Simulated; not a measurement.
# Au2Cr4S8, BLYP: a self-consistent calculation at fixed positions

Program: an electronic-structure code (development build), plane waves with its own PAW datasets. The cell is a known structure type with other elements put in, at an estimated volume. It was generated, and needn't be a real material.

## Input

Lengths are in Å, energies in eV and positions fractional. Keys for the starting density, mixing and convergence are left out.

```yaml
crystal:
  lattice:
    - [0.0, 4.96715917, 4.96715917]
    - [4.96715917, 0.0, 4.96715917]
    - [4.96715917, 4.96715917, 0.0]
  atoms:
    - { symbol: Au, position: [0.0, 0.0, 0.0] }
    - { symbol: Au, position: [0.25, 0.25, 0.25] }
    - { symbol: Cr, position: [0.625, 0.625, 0.625] }
    - { symbol: Cr, position: [0.125, 0.625, 0.625] }
    - { symbol: Cr, position: [0.625, 0.625, 0.125] }
    - { symbol: Cr, position: [0.625, 0.125, 0.625] }
    - { symbol: S, position: [0.385, 0.385, 0.385] }
    - { symbol: S, position: [0.405, 0.865, 0.865] }
    - { symbol: S, position: [0.385, 0.385, 0.845] }
    - { symbol: S, position: [0.865, 0.405, 0.865] }
    - { symbol: S, position: [0.845, 0.385, 0.385] }
    - { symbol: S, position: [0.865, 0.865, 0.865] }
    - { symbol: S, position: [0.385, 0.845, 0.385] }
    - { symbol: S, position: [0.865, 0.865, 0.405] }
kpoints:
  mp_grid: { grid: [3, 3, 3], shift: [0.0, 0.0, 0.0] }
magnetization:
  spin_polarized: false
scf:
  occupations: { method: gaussian, width: 0.0472 }
  lower_state_search: "off"
hamiltonian:
  pseudopotentials: { kind: paw }
  xc: blyp
basis:
  ecutwfc: 420
```

## Result

- Free energy: -47146.4637 eV per cell, -3367.6045 eV per atom (its zero depends on the PAW datasets)
- Energy extrapolated to zero smearing: -47146.4370 eV per cell
- Valence electrons: 142
- k-points at the start of the run: 4
- Spin: not polarised

Electrons near each atom are the smooth valence density's integral over a sphere (radii in Å: Au 1.40, Cr 1.40, S 1.32). The spheres may overlap, only waves up to 11 Å⁻¹ are summed, and the values aren't ionic charges.

| Atom | Electrons |
|---|---|
| Au 1 | 18.16 |
| Au 2 | 18.16 |
| Cr 3 | 13.54 |
| Cr 4 | 13.54 |
| Cr 5 | 13.54 |
| Cr 6 | 13.54 |
| S 7 | 5.53 |
| S 8 | 5.53 |
| S 9 | 5.53 |
| S 10 | 5.53 |
| S 11 | 5.53 |
| S 12 | 5.53 |
| S 13 | 5.53 |
| S 14 | 5.53 |

Long-wave Fourier components of the smooth valence density, as its integral over the cell times exp(-iG·r), in electrons:

| h k l | d, Å | Re | Im |
|---|---|---|---|
| 0 0 1 | 5.736 | -3.52 | 3.52 |
| 0 1 0 | 5.736 | -3.52 | 3.52 |
| 1 0 0 | 5.736 | -3.52 | 3.52 |
| 1 1 1 | 5.736 | -3.52 | -3.52 |
| 1 2 1 | 3.512 | 26.6 | 0.00 |
| 2 1 1 | 3.512 | 26.6 | 0.00 |
| 0 1 -1 | 3.512 | 26.6 | 0.00 |
| 1 0 -1 | 3.512 | 26.6 | 0.00 |
| 1 1 2 | 3.512 | 26.6 | 0.00 |
| 1 -1 0 | 3.512 | 26.6 | 0.00 |
| 0 1 2 | 2.995 | 24.4 | 24.4 |
| 0 2 1 | 2.995 | 24.4 | 24.4 |
| 1 0 2 | 2.995 | 24.4 | 24.4 |
| 1 1 -1 | 2.995 | 24.4 | -24.4 |

This state isn't known to be the ground state.
